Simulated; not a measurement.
# Re5Sc, a composed functional: a self-consistent calculation at fixed positions

Program: an electronic-structure code (development build), plane waves with its own PAW datasets. The cell is a known structure type with other elements put in, at an estimated volume. It was generated, and needn't be a real material.

## Input

Lengths are in Å, energies in eV and positions fractional. Keys for the starting density, mixing and convergence are left out.

```yaml
crystal:
  lattice:
    - [5.24003972, 0.0, 0.0]
    - [-2.62001935, 4.53800835, 0.0]
    - [0.0, 0.0, 4.04183262]
  atoms:
    - { symbol: Re, position: [0.3333, 0.6667, 0.0] }
    - { symbol: Re, position: [0.6666, 0.3333, 0.0] }
    - { symbol: Sc, position: [0.0, 0.0, 0.0] }
    - { symbol: Re, position: [0.5, 0.0, 0.5] }
    - { symbol: Re, position: [0.5, 0.5, 0.5] }
    - { symbol: Re, position: [0.0, 0.5, 0.5] }
kpoints:
  mp_grid: { grid: [4, 4, 5], shift: [0.0, 0.0, 0.5] }
magnetization:
  spin_polarized: false
scf:
  occupations: { method: fermi_dirac }
  lower_state_search: "off"
hamiltonian:
  pseudopotentials: { kind: paw }
  xc: { exchange: r2scan, correlation: pbe }
basis:
  ecutwfc: 500
```

## Result

- Free energy: -56531.8752 eV per cell, -9421.9792 eV per atom (its zero depends on the PAW datasets)
- Energy extrapolated to zero smearing: -56531.7978 eV per cell
- Valence electrons: 86
- k-points at the start of the run: 21
- Spin: not polarised

Electrons near each atom are the smooth valence density's integral over a sphere (radii in Å: Re 1.40, Sc 1.40). The spheres may overlap, only waves up to 11 Å⁻¹ are summed, and the values aren't ionic charges.

| Atom | Electrons |
|---|---|
| Re 1 | 14.24 |
| Re 2 | 14.24 |
| Sc 3 | 9.49 |
| Re 4 | 14.31 |
| Re 5 | 14.31 |
| Re 6 | 14.31 |

Long-wave Fourier components of the smooth valence density, as its integral over the cell times exp(-iG·r), in electrons:

| h k l | d, Å | Re | Im |
|---|---|---|---|
| 0 1 0 | 4.538 | -14.4 | 0.00 |
| 1 0 0 | 4.538 | -14.4 | 0.00 |
| 1 -1 0 | 4.538 | -14.4 | 0.00 |
| 0 0 1 | 4.042 | -2.89 | 0.00 |
| 0 1 1 | 3.018 | 6.33 | 0.00 |
| 0 1 -1 | 3.018 | 6.33 | 0.00 |
| 1 0 1 | 3.018 | 6.32 | 0.00 |
| 1 0 -1 | 3.018 | 6.32 | 0.00 |
| 1 -1 1 | 3.018 | 6.32 | 0.00 |
| 1 -1 -1 | 3.018 | 6.32 | 0.00 |
| 1 1 0 | 2.620 | 12.5 | 0.00 |
| 1 -2 0 | 2.620 | 12.5 | 0.00 |
| 2 -1 0 | 2.620 | 12.5 | 0.01 |
| 0 2 0 | 2.269 | 16.1 | 0.00 |

This state isn't known to be the ground state.
